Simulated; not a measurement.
# Ga4Cl7H4, BLYP: a self-consistent calculation at fixed positions

Program: an electronic-structure code (development build), plane waves with its own PAW datasets. The cell is a crystal's, with a point defect. It was generated, and needn't be a real material.

## Input

Lengths are in Å, energies in eV and positions fractional. Keys for the starting density, mixing and convergence are left out.

```yaml
crystal:
  lattice:
    - [6.328677, 0.080548, -0.006698]
    - [3.086861, -5.937777, 0.01123]
    - [0.630404, 0.032031, -10.046736]
  atoms:
    - { symbol: Ga, position: [0.33156, 0.732475, 0.419952] }
    - { symbol: Ga, position: [0.922183, 0.737668, 0.08401] }
    - { symbol: Ga, position: [0.660096, 0.267983, 0.582641] }
    - { symbol: Ga, position: [0.08344, 0.258184, 0.91805] }
    - { symbol: Cl, position: [0.961381, 0.772734, 0.419451] }
    - { symbol: Cl, position: [0.252221, 0.779867, 0.08497] }
    - { symbol: Cl, position: [0.03965, 0.222344, 0.586101] }
    - { symbol: Cl, position: [0.738797, 0.227048, 0.916909] }
    - { symbol: Cl, position: [0.916948, 0.6389, 0.857626] }
    - { symbol: Cl, position: [0.556126, 0.36683, 0.355929] }
    - { symbol: Cl, position: [0.068452, 0.36721, 0.140635] }
    - { symbol: H, position: [0.42237, 0.879044, 0.367392] }
    - { symbol: H, position: [0.708791, 0.872323, 0.131227] }
    - { symbol: H, position: [0.579173, 0.117982, 0.634864] }
    - { symbol: H, position: [0.30624, 0.118912, 0.86813] }
kpoints:
  mp_grid: { grid: [3, 3, 2], shift: [0.5, 0.5, 0.5] }
magnetization:
  spin_polarized: false
scf:
  occupations: { method: fermi_dirac }
  lower_state_search: "off"
hamiltonian:
  pseudopotentials: { kind: paw }
  xc: blyp
basis:
  ecutwfc: 420
```

## Result

- Free energy: -22834.4849 eV per cell, -1522.2990 eV per atom (its zero depends on the PAW datasets)
- Energy extrapolated to zero smearing: -22834.4220 eV per cell
- Valence electrons: 105
- k-points at the start of the run: 9
- Spin: not polarised

Electrons near each atom are the smooth valence density's integral over a sphere (radii in Å: Ga 1.40, Cl 1.28, H 0.66). The spheres may overlap, only waves up to 11 Å⁻¹ are summed, and the values aren't ionic charges.

| Atom | Electrons |
|---|---|
| Ga 1 | 12.22 |
| Ga 2 | 12.45 |
| Ga 3 | 12.13 |
| Ga 4 | 12.32 |
| Cl 5 | 6.20 |
| Cl 6 | 6.21 |
| Cl 7 | 6.18 |
| Cl 8 | 6.19 |
| Cl 9 | 6.23 |
| Cl 10 | 6.23 |
| Cl 11 | 6.25 |
| H 12 | 0.73 |
| H 13 | 0.83 |
| H 14 | 0.75 |
| H 15 | 0.78 |

Long-wave Fourier components of the smooth valence density, as its integral over the cell times exp(-iG·r), in electrons:

| h k l | d, Å | Re | Im |
|---|---|---|---|
| 0 0 1 | 10.046 | 4.09 | -4.93 |
| 0 1 0 | 5.976 | -9.26 | -4.21 |
| 1 0 0 | 5.643 | 21.6 | 1.82 |
| 1 1 0 | 5.526 | 10.9 | 3.01 |
| 0 1 -1 | 5.147 | -26.1 | -0.89 |
| 0 1 1 | 5.125 | 23.5 | 5.39 |
| 1 0 1 | 5.049 | 16.8 | 2.50 |
| 0 0 2 | 5.023 | 29.6 | 4.69 |
| 1 1 1 | 4.955 | -20.1 | -5.95 |
| 1 0 -1 | 4.800 | 36.0 | -4.02 |
| 1 1 -1 | 4.736 | -34.2 | 1.69 |
| 1 0 2 | 3.867 | 17.2 | -5.67 |
| 0 1 -2 | 3.854 | 4.42 | 3.85 |
| 0 1 2 | 3.836 | -1.85 | -1.94 |

This state isn't known to be the ground state.
